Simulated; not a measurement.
# Nb2Rb2Br6, r2SCAN: a self-consistent calculation at fixed positions

Program: an electronic-structure code (development build), plane waves with its own PAW datasets. The cell is a known structure type with other elements put in, at an estimated volume. It was generated, and needn't be a real material.

## Input

Lengths are in Å, energies in eV and positions fractional. Keys for the starting density, mixing and convergence are left out.

```yaml
crystal:
  lattice:
    - [3.784621, 6.555154, 0.0]
    - [-3.784621, 6.555154, 0.0]
    - [0.0, 0.0, 6.319367]
  atoms:
    - { symbol: Nb, position: [0.0, 0.0, 0.0] }
    - { symbol: Nb, position: [0.0, 0.0, 0.5] }
    - { symbol: Rb, position: [0.3333, 0.3334, 0.75] }
    - { symbol: Rb, position: [0.6666, 0.6667, 0.25] }
    - { symbol: Br, position: [0.16, 0.16, 0.25] }
    - { symbol: Br, position: [0.84, 0.32, 0.75] }
    - { symbol: Br, position: [0.68, 0.16, 0.25] }
    - { symbol: Br, position: [0.84, 0.84, 0.75] }
    - { symbol: Br, position: [0.16, 0.68, 0.25] }
    - { symbol: Br, position: [0.32, 0.84, 0.75] }
kpoints:
  mp_grid: { grid: [3, 3, 3], shift: [0.0, 0.0, 0.5] }
magnetization:
  spin_polarized: false
scf:
  occupations: { method: fermi_dirac, width: 0.0457 }
  lower_state_search: "off"
hamiltonian:
  pseudopotentials: { kind: paw }
  xc: r2scan
basis:
  ecutwfc: 500
```

## Result

- Free energy: -32451.0784 eV per cell, -3245.1078 eV per atom (its zero depends on the PAW datasets)
- Energy extrapolated to zero smearing: -32451.0096 eV per cell
- Valence electrons: 86
- k-points at the start of the run: 8
- Spin: not polarised

Electrons near each atom are the smooth valence density's integral over a sphere (radii in Å: Nb 1.40, Rb 1.40, Br 1.40). The spheres may overlap, only waves up to 11 Å⁻¹ are summed, and the values aren't ionic charges.

| Atom | Electrons |
|---|---|
| Nb 1 | 11.38 |
| Nb 2 | 11.38 |
| Rb 3 | 7.43 |
| Rb 4 | 7.43 |
| Br 5 | 6.22 |
| Br 6 | 6.22 |
| Br 7 | 6.22 |
| Br 8 | 6.22 |
| Br 9 | 6.22 |
| Br 10 | 6.22 |

Long-wave Fourier components of the smooth valence density, as its integral over the cell times exp(-iG·r), in electrons:

| h k l | d, Å | Re | Im |
|---|---|---|---|
| 0 1 0 | 6.555 | 22.5 | 0.00 |
| 1 0 0 | 6.555 | 22.5 | 0.00 |
| 1 1 0 | 6.555 | 22.5 | 0.00 |
| 0 1 1 | 4.550 | 2.94 | 0.00 |
| 0 1 -1 | 4.550 | -2.94 | 0.00 |
| 1 0 1 | 4.550 | 2.94 | 0.00 |
| 1 0 -1 | 4.550 | -2.94 | 0.00 |
| 1 1 1 | 4.550 | -2.94 | 0.00 |
| 1 1 -1 | 4.550 | 2.94 | 0.00 |
| 1 -1 0 | 3.785 | 19.4 | 0.01 |
| 1 2 0 | 3.785 | 19.4 | 0.00 |
| 2 1 0 | 3.785 | 19.4 | 0.00 |
| 0 2 0 | 3.278 | 0.46 | 0.00 |
| 2 0 0 | 3.278 | 0.46 | 0.00 |

This state isn't known to be the ground state.
